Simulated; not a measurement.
# Ni2O4H4, a composed functional: a self-consistent calculation at fixed positions

Program: an electronic-structure code (development build), plane waves with its own PAW datasets. The cell is disordered. It was generated, and needn't be a real material.

## Input

Lengths are in Å, energies in eV and positions fractional. Keys for the starting density, mixing and convergence are left out.

```yaml
crystal:
  lattice:
    - [4.494304, -0.181722, -0.273656]
    - [0.018852, 4.531765, 0.089125]
    - [-0.186485, -0.549338, 4.328112]
  atoms:
    - { symbol: Ni, position: [0.334089, 0.62811, 0.751596] }
    - { symbol: Ni, position: [0.211791, 0.073707, 0.328044] }
    - { symbol: O, position: [0.911398, 0.645046, 0.379632] }
    - { symbol: O, position: [0.507686, 0.501544, 0.250759] }
    - { symbol: O, position: [0.668886, 0.991219, 0.083872] }
    - { symbol: O, position: [0.82745, 0.480461, 0.944086] }
    - { symbol: H, position: [0.61415, 0.85001, 0.428745] }
    - { symbol: H, position: [0.768114, 0.081309, 0.633091] }
    - { symbol: H, position: [0.920403, 0.892838, 0.829725] }
    - { symbol: H, position: [0.907602, 0.343738, 0.565249] }
kpoints:
  mp_grid: { grid: [4, 4, 4], shift: [0.0, 0.5, 0.0] }
magnetization:
  spin_polarized: false
scf:
  occupations: { method: fermi_dirac }
  lower_state_search: "off"
hamiltonian:
  pseudopotentials: { kind: paw }
  xc: { exchange: { pbe: 0.37, rpw86: 0.63 }, correlation: pbesol }
basis:
  ecutwfc: 420
```

## Result

- Free energy: -14057.7906 eV per cell, -1405.7791 eV per atom (its zero depends on the PAW datasets)
- Energy extrapolated to zero smearing: -14057.6112 eV per cell
- Valence electrons: 64
- k-points at the start of the run: 32
- Spin: not polarised

Electrons near each atom are the smooth valence density's integral over a sphere (radii in Å: Ni 1.38, O 0.95, H 0.66). The spheres may overlap, only waves up to 11 Å⁻¹ are summed, and the values aren't ionic charges.

| Atom | Electrons |
|---|---|
| Ni 1 | 16.92 |
| Ni 2 | 16.91 |
| O 3 | 5.33 |
| O 4 | 5.31 |
| O 5 | 5.32 |
| O 6 | 5.27 |
| H 7 | 0.48 |
| H 8 | 0.51 |
| H 9 | 0.45 |
| H 10 | 0.48 |

Long-wave Fourier components of the smooth valence density, as its integral over the cell times exp(-iG·r), in electrons:

| h k l | d, Å | Re | Im |
|---|---|---|---|
| 0 1 0 | 4.502 | -3.87 | 8.07 |
| 1 0 0 | 4.479 | -4.25 | -14.4 |
| 0 0 1 | 4.319 | -3.04 | -6.47 |
| 0 1 -1 | 3.305 | 8.15 | 18.2 |
| 1 0 -1 | 3.282 | -6.08 | 16.2 |
| 1 -1 0 | 3.255 | 4.44 | -0.16 |
| 1 1 0 | 3.101 | 6.66 | -8.86 |
| 1 0 1 | 2.962 | -2.25 | 5.20 |
| 0 1 1 | 2.957 | -16.3 | -16.4 |
| 1 1 -1 | 2.716 | 12.1 | -9.84 |
| 1 -1 1 | 2.607 | -27.1 | -7.45 |
| 1 -1 -1 | 2.592 | 14.0 | 20.5 |
| 1 1 1 | 2.360 | -8.93 | 18.1 |
| 0 2 0 | 2.251 | 15.6 | -22.0 |

This state isn't known to be the ground state.
